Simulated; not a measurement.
# K2Cu2F6, PBE +U: a self-consistent calculation at fixed positions

Program: an electronic-structure code (development build), plane waves with its own PAW datasets. The cell is strained, with displaced atoms. It was generated, and needn't be a real material.

## Input

Lengths are in Å, energies in eV and positions fractional. Keys for the starting density, mixing and convergence are left out.

```yaml
crystal:
  lattice:
    - [-2.962579, 2.952575, 3.918179]
    - [2.951691, -2.914445, 3.881598]
    - [2.924573, 2.87644, -3.889723]
  atoms:
    - { symbol: K, position: [0.239972, 0.244819, 0.995955] }
    - { symbol: K, position: [0.749464, 0.753589, 0.989843] }
    - { symbol: Cu, position: [0.496034, 0.994694, 0.506568], spin: 1.0 }
    - { symbol: Cu, position: [0.998881, 0.491122, 0.506093], spin: 1.0 }
    - { symbol: F, position: [0.74443, 0.243676, 0.49708] }
    - { symbol: F, position: [0.257552, 0.743775, 0.496591] }
    - { symbol: F, position: [0.727882, 0.210168, 0.955797] }
    - { symbol: F, position: [0.228447, 0.274067, 0.50376] }
    - { symbol: F, position: [0.273735, 0.773411, 0.056247] }
    - { symbol: F, position: [0.774062, 0.713403, 0.506699] }
kpoints:
  mp_grid: { grid: [4, 4, 5], shift: [0.5, 0.5, 0.5] }
magnetization:
  spin_polarized: true
scf:
  occupations: { method: fermi_dirac }
hamiltonian:
  pseudopotentials: { kind: paw }
  xc: pbe
  hubbard: { projectors: atomic, sites: [{ species: Cu, l: d, u_eff: 4.47 }] }
basis:
  ecutwfc: 420
```

## Result

- Free energy: -21178.7077 eV per cell, -2117.8708 eV per atom (its zero depends on the PAW datasets)
- Energy extrapolated to zero smearing: -21178.7076 eV per cell
- Valence electrons: 98
- k-points at the start of the run: 40
- Spin: collinear
- Total spin moment of the cell: about 0.0 μB

Electrons near each atom are the smooth valence density's integral over a sphere (radii in Å: K 1.40, Cu 1.40, F 0.96). The spheres may overlap, only waves up to 11 Å⁻¹ are summed, and the values aren't ionic charges. The spin moments are the program's own, from other spheres that don't overlap.

| Atom | Electrons | Spin moment, μB |
|---|---|---|
| K 1 | 7.83 | 0.00 |
| K 2 | 7.84 | 0.00 |
| Cu 3 | 19.20 | 0.67 |
| Cu 4 | 19.01 | -0.67 |
| F 5 | 6.72 | -0.01 |
| F 6 | 6.73 | 0.01 |
| F 7 | 6.73 | 0.05 |
| F 8 | 6.72 | -0.06 |
| F 9 | 6.72 | 0.05 |
| F 10 | 6.71 | -0.06 |

Long-wave Fourier components of the smooth valence density, as the integral over the cell of the density times exp(-iG·r), in electrons:

| h k l | d, Å | Re | Im |
|---|---|---|---|
| 1 0 -1 | 4.699 | 1.68 | 0.35 |
| 1 0 0 | 4.691 | -0.13 | -0.28 |
| 0 1 0 | 4.687 | 0.50 | -0.33 |
| 0 1 -1 | 4.647 | 1.64 | 0.34 |
| 1 -1 0 | 4.165 | -32.5 | 2.00 |
| 0 0 1 | 4.111 | -32.4 | 1.56 |
| 1 1 -1 | 3.900 | 31.4 | 4.91 |
| 1 -1 -1 | 2.938 | 28.7 | -0.21 |
| 1 -1 1 | 2.914 | 28.3 | 0.31 |
| 2 0 -1 | 2.859 | -27.5 | -2.70 |
| 1 1 0 | 2.837 | -27.6 | -1.58 |
| 0 2 -1 | 2.834 | -27.5 | -3.05 |
| 1 1 -2 | 2.822 | -27.0 | -3.29 |
| 2 -1 -1 | 2.503 | -6.93 | -0.58 |

This state isn't known to be the ground state.
